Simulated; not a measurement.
# AsCSnH5, a composed functional: a self-consistent calculation at fixed positions

Program: an electronic-structure code (development build), plane waves with its own PAW datasets. The system is an isolated atom, molecule or cluster in a periodic box.

## Input

Lengths are in Å, energies in eV and positions fractional. Keys for the starting density, mixing and convergence are left out.

```yaml
crystal:
  lattice:
    - [14.766583, 0.0, 0.0]
    - [0.0, 14.063713, 0.0]
    - [0.0, 0.0, 12.852583]
  atoms:
    - { symbol: As, position: [0.604488489, 0.591719044, 0.436836467] }
    - { symbol: C, position: [0.482257159, 0.577795421, 0.501327548] }
    - { symbol: Sn, position: [0.445890748, 0.463283436, 0.551623261] }
    - { symbol: H, position: [0.608832594, 0.49431167, 0.394696775] }
    - { symbol: H, position: [0.656462626, 0.562362295, 0.538156585] }
    - { symbol: H, position: [0.44236707, 0.63929347, 0.511498385] }
    - { symbol: H, position: [0.343537374, 0.446629235, 0.605303225] }
    - { symbol: H, position: [0.514713823, 0.36070653, 0.542857429] }
kpoints:
  mp_grid: { grid: [1, 1, 1], shift: [0, 0, 0] }
magnetization:
  spin_polarized: false
scf:
  occupations: { method: fermi_dirac }
hamiltonian:
  pseudopotentials: { kind: paw }
  xc:
    exchange: pbe
    correlation: pbe
    exx: { coeff: 0.488, omega: 0.335 }
basis:
  ecutwfc: 420
```

## Result

- Free energy: -11216.7078 eV per cell, -1402.0885 eV per atom (its zero depends on the PAW datasets)
- Valence electrons: 38
- k-points at the start of the run: 1
- Spin: not polarised

Electrons near each atom are the smooth valence density's integral over a sphere (radii in Å: As 1.40, C 1.06, Sn 1.40, H 0.66). The spheres may overlap, only waves up to 11 Å⁻¹ are summed, and the values aren't ionic charges.

| Atom | Electrons |
|---|---|
| As 1 | 14.44 |
| C 2 | 4.21 |
| Sn 3 | 12.79 |
| H 4 | 0.74 |
| H 5 | 0.68 |
| H 6 | 0.91 |
| H 7 | 0.67 |
| H 8 | 0.62 |

Long-wave Fourier components of the smooth valence density, as its integral over the cell times exp(-iG·r), in electrons:

| h k l | d, Å | Re | Im |
|---|---|---|---|
| 1 0 0 | 14.767 | -32.1 | 4.43 |
| 0 1 0 | 14.064 | -33.0 | 6.84 |
| 0 0 1 | 12.853 | -34.5 | -0.81 |
| 1 1 0 | 10.184 | 22.1 | -8.33 |
| 1 -1 0 | 10.184 | 33.8 | 2.03 |
| 1 0 1 | 9.695 | 34.7 | -3.77 |
| 1 0 -1 | 9.695 | 23.9 | -4.07 |
| 0 1 1 | 9.488 | 34.2 | -6.10 |
| 0 1 -1 | 9.488 | 25.8 | -6.48 |
| 1 1 1 | 7.982 | -28.4 | 9.14 |
| 1 1 -1 | 7.982 | -12.2 | 5.98 |
| 1 -1 1 | 7.982 | -32.0 | -3.01 |
| 1 -1 -1 | 7.982 | -29.4 | -0.98 |
| 2 0 0 | 7.383 | 17.9 | -5.27 |

This state isn't known to be the ground state.
